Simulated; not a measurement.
# Be4Se6, PBEsol: a self-consistent calculation at fixed positions

Program: an electronic-structure code (development build), plane waves with its own PAW datasets. The cell is a known structure type with other elements put in, at an estimated volume. It was generated, and needn't be a real material.

## Input

Lengths are in Å, energies in eV and positions fractional. Keys for the starting density, mixing and convergence are left out.

```yaml
crystal:
  lattice:
    - [0.0, 3.494149, 0.0]
    - [6.262303, -1.747075, 0.0]
    - [0.760113, 0.0, -8.688132]
  atoms:
    - { symbol: Be, position: [0.205, 0.41, 0.855] }
    - { symbol: Be, position: [0.795, 0.59, 0.145] }
    - { symbol: Be, position: [0.615, 0.23, 0.555] }
    - { symbol: Be, position: [0.385, 0.77, 0.445] }
    - { symbol: Se, position: [0.032, 0.064, 0.718] }
    - { symbol: Se, position: [0.968, 0.936, 0.282] }
    - { symbol: Se, position: [0.78, 0.56, 0.663] }
    - { symbol: Se, position: [0.22, 0.44, 0.337] }
    - { symbol: Se, position: [0.375, 0.75, 0.966] }
    - { symbol: Se, position: [0.625, 0.25, 0.034] }
kpoints:
  mp_grid: { grid: [5, 3, 2], shift: [0.0, 0.5, 0.0] }
magnetization:
  spin_polarized: false
scf:
  occupations: { method: fermi_dirac }
  lower_state_search: "off"
hamiltonian:
  pseudopotentials: { kind: paw }
  xc: pbesol
basis:
  ecutwfc: 420
```

## Result

- Free energy: -32906.8006 eV per cell, -3290.6801 eV per atom (its zero depends on the PAW datasets)
- Energy extrapolated to zero smearing: -32906.6990 eV per cell
- Valence electrons: 104
- k-points at the start of the run: 16
- Spin: not polarised

Electrons near each atom are the smooth valence density's integral over a sphere (radii in Å: Be 1.31, Se 1.40). The spheres may overlap, only waves up to 11 Å⁻¹ are summed, and the values aren't ionic charges.

| Atom | Electrons |
|---|---|
| Be 1 | 1.65 |
| Be 2 | 1.65 |
| Be 3 | 1.52 |
| Be 4 | 1.52 |
| Se 5 | 14.83 |
| Se 6 | 14.83 |
| Se 7 | 14.88 |
| Se 8 | 14.88 |
| Se 9 | 14.82 |
| Se 10 | 14.82 |

Long-wave Fourier components of the smooth valence density, as its integral over the cell times exp(-iG·r), in electrons:

| h k l | d, Å | Re | Im |
|---|---|---|---|
| 0 0 1 | 8.688 | 6.77 | 0.00 |
| 0 1 0 | 6.239 | -2.36 | 0.00 |
| 0 1 1 | 5.291 | 4.72 | 0.00 |
| 0 1 -1 | 4.870 | 8.73 | 0.00 |
| 0 0 2 | 4.344 | -11.3 | 0.00 |
| 0 1 2 | 3.720 | -16.0 | 0.00 |
| 0 1 -2 | 3.428 | -3.61 | 0.00 |
| 1 0 0 | 3.365 | 10.2 | 0.00 |
| 1 -1 0 | 3.365 | 10.2 | 0.00 |
| 1 0 1 | 3.163 | -31.7 | 0.00 |
| 1 -1 -1 | 3.163 | -31.7 | 0.00 |
| 0 2 0 | 3.119 | 8.90 | 0.00 |
| 1 0 -1 | 3.113 | -10.6 | 0.00 |
| 1 -1 1 | 3.113 | -10.6 | 0.00 |

This state isn't known to be the ground state.
